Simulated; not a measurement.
# B2Sn5Rh6, PBE: a self-consistent calculation at fixed positions

Program: an electronic-structure code (development build), plane waves with its own PAW datasets. The cell matches entry 1510817 of the Crystallography Open Database, at 1.044 times its volume per atom.

## Input

Lengths are in Å, energies in eV and positions fractional. Keys for the starting density, mixing and convergence are left out.

```yaml
crystal:
  lattice:
    - [3.320981, 5.752103, 0.0]
    - [-3.320981, 5.752103, 0.0]
    - [0.0, 0.0, 5.653173]
  atoms:
    - { symbol: B, position: [0.0, 0.0, 0.5] }
    - { symbol: Sn, position: [0.0, 0.5982, 0.0] }
    - { symbol: Sn, position: [0.5982, 0.4018, 0.0] }
    - { symbol: Sn, position: [0.4018, 0.0, 0.0] }
    - { symbol: B, position: [0.0, 0.0, 0.0] }
    - { symbol: Sn, position: [0.3333, 0.3334, 0.5] }
    - { symbol: Sn, position: [0.6667, 0.6666, 0.5] }
    - { symbol: Rh, position: [0.2551, 0.7449, 0.2542] }
    - { symbol: Rh, position: [0.7449, 0.0, 0.7458] }
    - { symbol: Rh, position: [0.0, 0.2551, 0.2542] }
    - { symbol: Rh, position: [0.2551, 0.7449, 0.7458] }
    - { symbol: Rh, position: [0.7449, 0.0, 0.2542] }
    - { symbol: Rh, position: [0.0, 0.2551, 0.7458] }
kpoints:
  mp_grid: { grid: [3, 3, 3], shift: [0.0, 0.0, 0.0] }
magnetization:
  spin_polarized: false
scf:
  occupations: { method: fermi_dirac }
  lower_state_search: "off"
hamiltonian:
  pseudopotentials: { kind: paw }
  xc: pbe
basis:
  ecutwfc: 420
```

## Result

- Free energy: -68856.0525 eV per cell, -5296.6194 eV per atom (its zero depends on the PAW datasets)
- Energy extrapolated to zero smearing: -68855.9724 eV per cell
- Valence electrons: 178
- k-points at the start of the run: 8
- Spin: not polarised

Electrons near each atom are the smooth valence density's integral over a sphere (radii in Å: B 1.15, Sn 1.40, Rh 1.40). The spheres may overlap, only waves up to 11 Å⁻¹ are summed, and the values aren't ionic charges.

| Atom | Electrons |
|---|---|
| B 1 | 3.02 |
| Sn 2 | 12.38 |
| Sn 3 | 12.38 |
| Sn 4 | 12.38 |
| B 5 | 3.02 |
| Sn 6 | 12.20 |
| Sn 7 | 12.20 |
| Rh 8 | 16.49 |
| Rh 9 | 16.49 |
| Rh 10 | 16.49 |
| Rh 11 | 16.49 |
| Rh 12 | 16.49 |
| Rh 13 | 16.49 |

Long-wave Fourier components of the smooth valence density, as its integral over the cell times exp(-iG·r), in electrons:

| h k l | d, Å | Re | Im |
|---|---|---|---|
| 0 1 0 | 5.752 | 13.4 | 0.00 |
| 1 0 0 | 5.752 | 13.5 | 0.00 |
| 1 1 0 | 5.752 | 13.5 | 0.00 |
| 0 0 1 | 5.653 | 9.22 | 0.00 |
| 0 1 1 | 4.032 | 3.08 | 0.00 |
| 0 1 -1 | 4.032 | 3.08 | 0.00 |
| 1 0 1 | 4.032 | 3.06 | 0.00 |
| 1 0 -1 | 4.032 | 3.06 | 0.00 |
| 1 1 1 | 4.032 | 3.06 | 0.00 |
| 1 1 -1 | 4.032 | 3.06 | 0.00 |
| 1 2 0 | 3.321 | -15.5 | 29.3 |
| 1 -1 0 | 3.321 | -15.5 | 29.3 |
| 2 1 0 | 3.321 | -15.5 | -29.3 |
| 0 2 0 | 2.876 | -12.9 | 0.00 |

This state isn't known to be the ground state.
